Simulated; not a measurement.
# BaAg2Er2, r2SCAN: a self-consistent calculation at fixed positions

Program: an electronic-structure code (development build), plane waves with its own PAW datasets. The cell is a known structure type with other elements put in, then strained and with its atoms displaced. It was generated, and needn't be a real material.

## Input

Lengths are in Å, energies in eV and positions fractional. Keys for the starting density, mixing and convergence are left out.

```yaml
crystal:
  lattice:
    - [-0.06686, 4.892845, -0.006382]
    - [4.815671, -0.06686, 0.057118]
    - [2.307015, 2.420522, -6.080677]
  atoms:
    - { symbol: Ba, position: [0.984784, 0.995264, 0.988406] }
    - { symbol: Ag, position: [0.754024, 0.261292, 0.508521] }
    - { symbol: Ag, position: [0.274018, 0.767951, 0.478958] }
    - { symbol: Er, position: [0.377014, 0.37326, 0.234605] }
    - { symbol: Er, position: [0.629319, 0.630115, 0.73123] }
kpoints:
  mp_grid: { grid: [4, 4, 3], shift: [0.0, 0.0, 0.0] }
magnetization:
  spin_polarized: false
scf:
  occupations: { method: gaussian, width: 0.0863 }
  lower_state_search: standard
hamiltonian:
  pseudopotentials: { kind: paw }
  xc: r2scan
basis:
  ecutwfc: 500
```

## Result

- Free energy: -45364.5172 eV per cell, -9072.9034 eV per atom (its zero depends on the PAW datasets)
- Energy extrapolated to zero smearing: -45364.4266 eV per cell
- Valence electrons: 92
- k-points at the start of the run: 26
- Spin: not polarised

Electrons near each atom are the smooth valence density's integral over a sphere (radii in Å: Ba 1.40, Ag 1.40, Er 1.40). The spheres may overlap, only waves up to 11 Å⁻¹ are summed, and the values aren't ionic charges.

| Atom | Electrons |
|---|---|
| Ba 1 | 7.38 |
| Ag 2 | 18.19 |
| Ag 3 | 18.18 |
| Er 4 | 20.06 |
| Er 5 | 20.11 |

Long-wave Fourier components of the smooth valence density, as its integral over the cell times exp(-iG·r), in electrons:

| h k l | d, Å | Re | Im |
|---|---|---|---|
| 0 0 1 | 6.105 | -27.1 | -0.84 |
| 1 0 1 | 4.544 | -20.2 | -1.15 |
| 1 0 0 | 4.537 | -21.1 | 1.24 |
| 0 1 0 | 4.513 | -18.1 | 0.38 |
| 0 1 1 | 4.444 | -17.1 | -1.96 |
| 1 -1 0 | 3.479 | 8.02 | -0.12 |
| 1 1 1 | 3.385 | 7.93 | 7.07 |
| 0 1 -1 | 3.143 | 22.4 | -2.34 |
| 1 0 2 | 3.132 | 27.7 | 4.96 |
| 1 0 -1 | 3.125 | 28.9 | -3.17 |
| 0 1 2 | 3.073 | 19.7 | 4.89 |
| 0 0 2 | 3.052 | -0.20 | -3.77 |
| 1 -1 1 | 3.046 | 28.1 | 1.50 |
| 1 -1 -1 | 2.999 | 28.4 | -0.93 |

This state isn't known to be the ground state.
